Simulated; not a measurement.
# Tl2Mn2Na2, r2SCAN: a self-consistent calculation at fixed positions

Program: an electronic-structure code (development build), plane waves with its own PAW datasets. The cell is a known structure type with other elements put in, then strained and with its atoms displaced. It was generated, and needn't be a real material.

## Input

Lengths are in Å, energies in eV and positions fractional. Keys for the starting density, mixing and convergence are left out.

```yaml
crystal:
  lattice:
    - [4.602301, 0.017617, 0.010139]
    - [0.017617, 4.430954, -0.043804]
    - [0.017059, -0.073705, 7.422683]
  atoms:
    - { symbol: Tl, position: [0.025553, 0.459966, 0.218896] }
    - { symbol: Tl, position: [0.56123, 0.029835, 0.770716] }
    - { symbol: Mn, position: [0.944369, 0.989013, 0.979515] }
    - { symbol: Mn, position: [0.494324, 0.483295, 0.011885] }
    - { symbol: Na, position: [0.968804, 0.449179, 0.657942] }
    - { symbol: Na, position: [0.53159, 0.970554, 0.358563] }
kpoints:
  mp_grid: { grid: [4, 4, 3], shift: [0.0, 0.0, 0.0] }
magnetization:
  spin_polarized: false
scf:
  occupations: { method: fermi_dirac }
  lower_state_search: "off"
hamiltonian:
  pseudopotentials: { kind: paw }
  xc: r2scan
basis:
  ecutwfc: 500
```

## Result

- Free energy: -33695.4961 eV per cell, -5615.9160 eV per atom (its zero depends on the PAW datasets)
- Energy extrapolated to zero smearing: -33695.3141 eV per cell
- Valence electrons: 74
- k-points at the start of the run: 26
- Spin: not polarised

Electrons near each atom are the smooth valence density's integral over a sphere (radii in Å: Tl 1.40, Mn 1.40, Na 1.40). The spheres may overlap, only waves up to 11 Å⁻¹ are summed, and the values aren't ionic charges.

| Atom | Electrons |
|---|---|
| Tl 1 | 11.40 |
| Tl 2 | 11.52 |
| Mn 3 | 14.23 |
| Mn 4 | 14.09 |
| Na 5 | 8.28 |
| Na 6 | 8.23 |

Long-wave Fourier components of the smooth valence density, as its integral over the cell times exp(-iG·r), in electrons:

| h k l | d, Å | Re | Im |
|---|---|---|---|
| 0 0 1 | 7.421 | 21.8 | 1.39 |
| 1 0 0 | 4.602 | -0.19 | 9.00 |
| 0 1 0 | 4.430 | 0.45 | -5.61 |
| 1 0 1 | 3.919 | -4.83 | -0.54 |
| 1 0 -1 | 3.903 | 5.73 | 4.80 |
| 0 1 -1 | 3.838 | -3.53 | -8.43 |
| 0 1 1 | 3.771 | 0.96 | 6.93 |
| 0 0 2 | 3.711 | 2.27 | 0.63 |
| 1 1 0 | 3.204 | -5.84 | 6.04 |
| 1 -1 0 | 3.179 | -5.98 | 10.1 |
| 1 1 -1 | 2.954 | 26.6 | 5.93 |
| 1 -1 1 | 2.941 | 27.4 | 0.13 |
| 1 1 1 | 2.930 | 22.7 | 9.36 |
| 1 -1 -1 | 2.904 | 23.0 | 1.53 |

This state isn't known to be the ground state.
